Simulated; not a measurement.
# PtK2Br5Re, a composed functional: a self-consistent calculation at fixed positions

Program: an electronic-structure code (development build), plane waves with its own PAW datasets. The cell is a crystal's, with a point defect. It was generated, and needn't be a real material.

## Input

Lengths are in Å, energies in eV and positions fractional. Keys for the starting density, mixing and convergence are left out.

```yaml
crystal:
  lattice:
    - [0.074904, 4.900985, 4.828267]
    - [5.043616, 0.029767, 4.873404]
    - [5.105526, 5.008032, -0.032143]
  atoms:
    - { symbol: Pt, position: [0.021711, 0.972017, 0.024484] }
    - { symbol: K, position: [0.272559, 0.25203, 0.230728] }
    - { symbol: K, position: [0.776203, 0.755584, 0.742545] }
    - { symbol: Br, position: [0.760677, 0.252721, 0.217146] }
    - { symbol: Br, position: [0.229352, 0.75424, 0.23667] }
    - { symbol: Re, position: [0.23487, 0.801683, 0.754346] }
    - { symbol: Br, position: [0.755317, 0.239547, 0.785677] }
    - { symbol: Br, position: [0.271196, 0.248588, 0.737841] }
    - { symbol: Br, position: [0.733431, 0.792445, 0.218965] }
kpoints:
  mp_grid: { grid: [3, 3, 3], shift: [0.5, 0.0, 0.5] }
magnetization:
  spin_polarized: false
scf:
  occupations: { method: fermi_dirac }
  lower_state_search: "off"
hamiltonian:
  pseudopotentials: { kind: paw }
  xc: { exchange: { rpbe: 0.55, pbe: 0.45 }, correlation: vwn5 }
basis:
  ecutwfc: 420
```

## Result

- Free energy: -40838.3988 eV per cell, -4537.5999 eV per atom (its zero depends on the PAW datasets)
- Energy extrapolated to zero smearing: -40838.2249 eV per cell
- Valence electrons: 86
- k-points at the start of the run: 14
- Spin: not polarised

Electrons near each atom are the smooth valence density's integral over a sphere (radii in Å: Pt 1.40, K 1.40, Br 1.40, Re 1.40). The spheres may overlap, only waves up to 11 Å⁻¹ are summed, and the values aren't ionic charges.

| Atom | Electrons |
|---|---|
| Pt 1 | 17.88 |
| K 2 | 7.86 |
| K 3 | 7.85 |
| Br 4 | 6.29 |
| Br 5 | 6.70 |
| Re 6 | 13.53 |
| Br 7 | 6.19 |
| Br 8 | 6.13 |
| Br 9 | 6.29 |

Long-wave Fourier components of the smooth valence density, as its integral over the cell times exp(-iG·r), in electrons:

| h k l | d, Å | Re | Im |
|---|---|---|---|
| 0 0 1 | 5.788 | 19.7 | 4.79 |
| 1 1 1 | 5.737 | 19.9 | 4.89 |
| 0 1 0 | 5.695 | 21.1 | 8.64 |
| 1 0 0 | 5.625 | 16.5 | -8.84 |
| 0 1 1 | 5.036 | 4.87 | 2.36 |
| 1 0 1 | 4.938 | 16.9 | -0.34 |
| 1 1 0 | 4.866 | 17.4 | 2.06 |
| 1 1 2 | 3.575 | 10.8 | -0.27 |
| 1 2 1 | 3.505 | 11.7 | 5.58 |
| 1 0 -1 | 3.494 | 10.1 | -0.90 |
| 0 1 -1 | 3.494 | 21.3 | 0.44 |
| 1 -1 0 | 3.478 | 10.1 | -8.52 |
| 2 1 1 | 3.439 | 21.2 | -7.25 |
| 0 1 2 | 3.047 | 6.93 | -6.82 |

This state isn't known to be the ground state.
